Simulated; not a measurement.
# Rh3Y, PBE: a self-consistent calculation at fixed positions

Program: an electronic-structure code (development build), plane waves with its own PAW datasets. The cell is a known structure type with other elements put in, then strained and with its atoms displaced. It was generated, and needn't be a real material.

## Input

Lengths are in Å, energies in eV and positions fractional. Keys for the starting density, mixing and convergence are left out.

```yaml
crystal:
  lattice:
    - [4.156525, 0.015428, 0.008599]
    - [0.015428, 4.164709, 0.002177]
    - [0.008599, 0.002177, 4.16189]
  atoms:
    - { symbol: Rh, position: [0.98722, 0.516248, 0.534668] }
    - { symbol: Rh, position: [0.515104, 0.990846, 0.534744] }
    - { symbol: Rh, position: [0.519497, 0.460915, 0.986499] }
    - { symbol: "Y", position: [0.014156, 0.020703, 0.999203] }
kpoints:
  mp_grid: { grid: [4, 4, 4], shift: [0.5, 0.5, 0.0] }
magnetization:
  spin_polarized: false
scf:
  occupations: { method: cold, width: 0.0395 }
  lower_state_search: "off"
hamiltonian:
  pseudopotentials: { kind: paw }
  xc: pbe
basis:
  ecutwfc: 420
```

## Result

- Free energy: -23058.6791 eV per cell, -5764.6698 eV per atom (its zero depends on the PAW datasets)
- Energy extrapolated to zero smearing: -23058.6787 eV per cell
- Valence electrons: 62
- k-points at the start of the run: 32
- Spin: not polarised

Electrons near each atom are the smooth valence density's integral over a sphere (radii in Å: Rh 1.40, Y 1.40). The spheres may overlap, only waves up to 11 Å⁻¹ are summed, and the values aren't ionic charges.

| Atom | Electrons |
|---|---|
| Rh 1 | 16.14 |
| Rh 2 | 16.14 |
| Rh 3 | 16.16 |
| Y 4 | 9.09 |

Long-wave Fourier components of the smooth valence density, as its integral over the cell times exp(-iG·r), in electrons:

| h k l | d, Å | Re | Im |
|---|---|---|---|
| 0 1 0 | 4.165 | -5.65 | -2.07 |
| 0 0 1 | 4.162 | -5.47 | 6.92 |
| 1 0 0 | 4.156 | -5.95 | 3.30 |
| 1 1 0 | 2.953 | -5.60 | 0.80 |
| 1 0 1 | 2.947 | -5.83 | -1.83 |
| 0 1 1 | 2.945 | -5.26 | -5.70 |
| 0 1 -1 | 2.942 | -4.97 | -4.06 |
| 1 0 -1 | 2.935 | -4.81 | -0.12 |
| 1 -1 0 | 2.931 | -5.80 | -3.88 |
| 1 1 1 | 2.413 | 28.9 | -3.28 |
| 1 1 -1 | 2.404 | 29.1 | 2.68 |
| 1 -1 1 | 2.399 | 28.5 | -5.61 |
| 1 -1 -1 | 2.394 | 27.8 | 0.30 |
| 0 2 0 | 2.082 | 23.2 | 1.95 |

This state isn't known to be the ground state.
